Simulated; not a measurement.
# Pb2Bi2I2O4, r2SCANh: a self-consistent calculation at fixed positions

Program: an electronic-structure code (development build), plane waves with its own PAW datasets. The cell is a known structure type with other elements put in, then strained and with its atoms displaced. It was generated, and needn't be a real material.

## Input

Lengths are in Å, energies in eV and positions fractional. Keys for the starting density, mixing and convergence are left out.

```yaml
crystal:
  lattice:
    - [-5.675406, 0.325709, -0.106387]
    - [0.322699, -5.98174, -0.022907]
    - [2.95516, -0.137328, 6.616728]
  atoms:
    - { symbol: Pb, position: [0.379585, 0.738924, 0.767884] }
    - { symbol: Pb, position: [0.607797, 0.248149, 0.230229] }
    - { symbol: Bi, position: [0.07985, 0.757369, 0.182534] }
    - { symbol: Bi, position: [0.908342, 0.255617, 0.813782] }
    - { symbol: I, position: [0.755318, 0.761814, 0.48941] }
    - { symbol: I, position: [0.246344, 0.249191, 0.497489] }
    - { symbol: O, position: [0.759512, 0.996214, 0.002138] }
    - { symbol: O, position: [0.250654, 0.497263, 0.003295] }
    - { symbol: O, position: [0.244545, 0.001076, 0.982801] }
    - { symbol: O, position: [0.749858, 0.495426, 0.991207] }
kpoints:
  mp_grid: { grid: [2, 2, 2], shift: [0, 0, 0] }
magnetization:
  spin_polarized: false
scf:
  occupations: { method: gaussian, width: 0.1228 }
hamiltonian:
  pseudopotentials: { kind: paw }
  xc: r2scanh
basis:
  ecutwfc: 500
```

## Result

The hybrid ran on the mesh above. Its free energy and density were then corrected to a 4×3×3 mesh, by adding the change that an r2SCAN run showed between the two meshes.

- Free energy: -65989.0738 eV per cell, -6598.9074 eV per atom (its zero depends on the PAW datasets)
- Valence electrons: 116
- k-points at the start of the run: 8
- Spin: not polarised

Electrons near each atom are the smooth valence density's integral over a sphere (radii in Å: Pb 1.40, Bi 1.40, I 1.40, O 0.95). The spheres may overlap, only waves up to 11 Å⁻¹ are summed, and the values aren't ionic charges.

| Atom | Electrons |
|---|---|
| Pb 1 | 11.79 |
| Pb 2 | 11.78 |
| Bi 3 | 12.52 |
| Bi 4 | 12.54 |
| I 5 | 15.16 |
| I 6 | 15.16 |
| O 7 | 5.58 |
| O 8 | 5.59 |
| O 9 | 5.56 |
| O 10 | 5.58 |

Long-wave Fourier components of the smooth valence density, as its integral over the cell times exp(-iG·r), in electrons:

| h k l | d, Å | Re | Im |
|---|---|---|---|
| 0 0 1 | 6.560 | 5.87 | -0.35 |
| 0 1 0 | 5.953 | 0.64 | -0.24 |
| 1 0 -1 | 5.258 | 1.39 | 0.00 |
| 1 0 0 | 5.118 | 4.62 | 0.06 |
| 0 1 -1 | 4.433 | -1.24 | 1.34 |
| 0 1 1 | 4.385 | -0.87 | -1.31 |
| 1 -1 -1 | 4.151 | -0.53 | 1.00 |
| 1 -1 0 | 4.100 | 3.37 | -0.05 |
| 1 1 -1 | 3.760 | 0.44 | -2.62 |
| 1 1 0 | 3.694 | -1.29 | 1.87 |
| 1 0 -2 | 3.522 | 8.01 | 0.10 |
| 1 0 1 | 3.397 | 7.75 | 0.33 |
| 0 0 2 | 3.280 | 13.3 | 2.57 |
| 1 -1 -2 | 3.115 | 47.6 | -0.34 |

This state isn't known to be the ground state.
